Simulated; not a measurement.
# F6NiSn, r2SCAN: a self-consistent calculation at fixed positions

Program: an electronic-structure code (development build), plane waves with its own PAW datasets. The cell is a known structure type with other elements put in, at an estimated volume. It was generated, and needn't be a real material.

## Input

Lengths are in Å, energies in eV and positions fractional. Keys for the starting density, mixing and convergence are left out.

```yaml
crystal:
  lattice:
    - [5.15057227, 0.0, 0.0]
    - [-2.57528613, 4.46052914, 0.0]
    - [0.0, -2.97368309, 4.62624024]
  atoms:
    - { symbol: F, position: [0.421, 0.23, 0.249] }
    - { symbol: F, position: [0.019, 0.44, 0.249] }
    - { symbol: F, position: [0.809, 0.828, 0.249] }
    - { symbol: F, position: [0.579, 0.77, 0.751] }
    - { symbol: F, position: [0.981, 0.56, 0.751] }
    - { symbol: F, position: [0.191, 0.172, 0.751] }
    - { symbol: Ni, position: [0.5, 0.0, 0.5] }
    - { symbol: Sn, position: [0.0, 0.0, 0.0] }
kpoints:
  mp_grid: { grid: [4, 5, 4], shift: [0.0, 0.5, 0.5] }
magnetization:
  spin_polarized: true
scf:
  occupations: { method: gaussian, width: 0.0202 }
hamiltonian:
  pseudopotentials: { kind: paw }
  xc: r2scan
basis:
  ecutwfc: 500
```

## Result

- Free energy: -16743.0765 eV per cell, -2092.8846 eV per atom (its zero depends on the PAW datasets)
- Energy extrapolated to zero smearing: -16743.0765 eV per cell
- Valence electrons: 74
- k-points at the start of the run: 40
- Spin: collinear
- Total spin moment of the cell: about 2.0 μB

Electrons near each atom are the smooth valence density's integral over a sphere (radii in Å: F 0.96, Ni 1.38, Sn 1.40). The spheres may overlap, only waves up to 11 Å⁻¹ are summed, and the values aren't ionic charges. The spin moments are the program's own, from other spheres that don't overlap.

| Atom | Electrons | Spin moment, μB |
|---|---|---|
| F 1 | 6.73 | 0.03 |
| F 2 | 6.73 | 0.03 |
| F 3 | 6.73 | 0.03 |
| F 4 | 6.73 | 0.03 |
| F 5 | 6.73 | 0.03 |
| F 6 | 6.73 | 0.03 |
| Ni 7 | 16.38 | 1.80 |
| Sn 8 | 12.91 | 0.00 |

Long-wave Fourier components of the smooth valence density, as its integral over the cell times exp(-iG·r), in electrons:

| h k l | d, Å | Re | Im |
|---|---|---|---|
| 0 0 1 | 4.626 | -4.70 | 0.00 |
| 0 1 -1 | 4.247 | 0.96 | 0.00 |
| 1 0 0 | 4.247 | 0.96 | 0.00 |
| 1 -1 0 | 4.247 | 0.96 | 0.00 |
| 1 -1 1 | 3.752 | 19.7 | 0.00 |
| 0 1 0 | 3.752 | 19.7 | 0.00 |
| 1 0 -1 | 3.752 | 19.7 | 0.00 |
| 0 1 -2 | 2.739 | 23.7 | 0.00 |
| 1 0 1 | 2.739 | 23.7 | 0.00 |
| 1 -1 -1 | 2.739 | 23.7 | 0.00 |
| 1 1 -1 | 2.575 | 6.14 | 0.00 |
| 1 -2 1 | 2.575 | 6.14 | 0.00 |
| 2 -1 0 | 2.575 | 6.14 | 0.00 |
| 1 0 -2 | 2.357 | -9.85 | 0.00 |

This state isn't known to be the ground state.
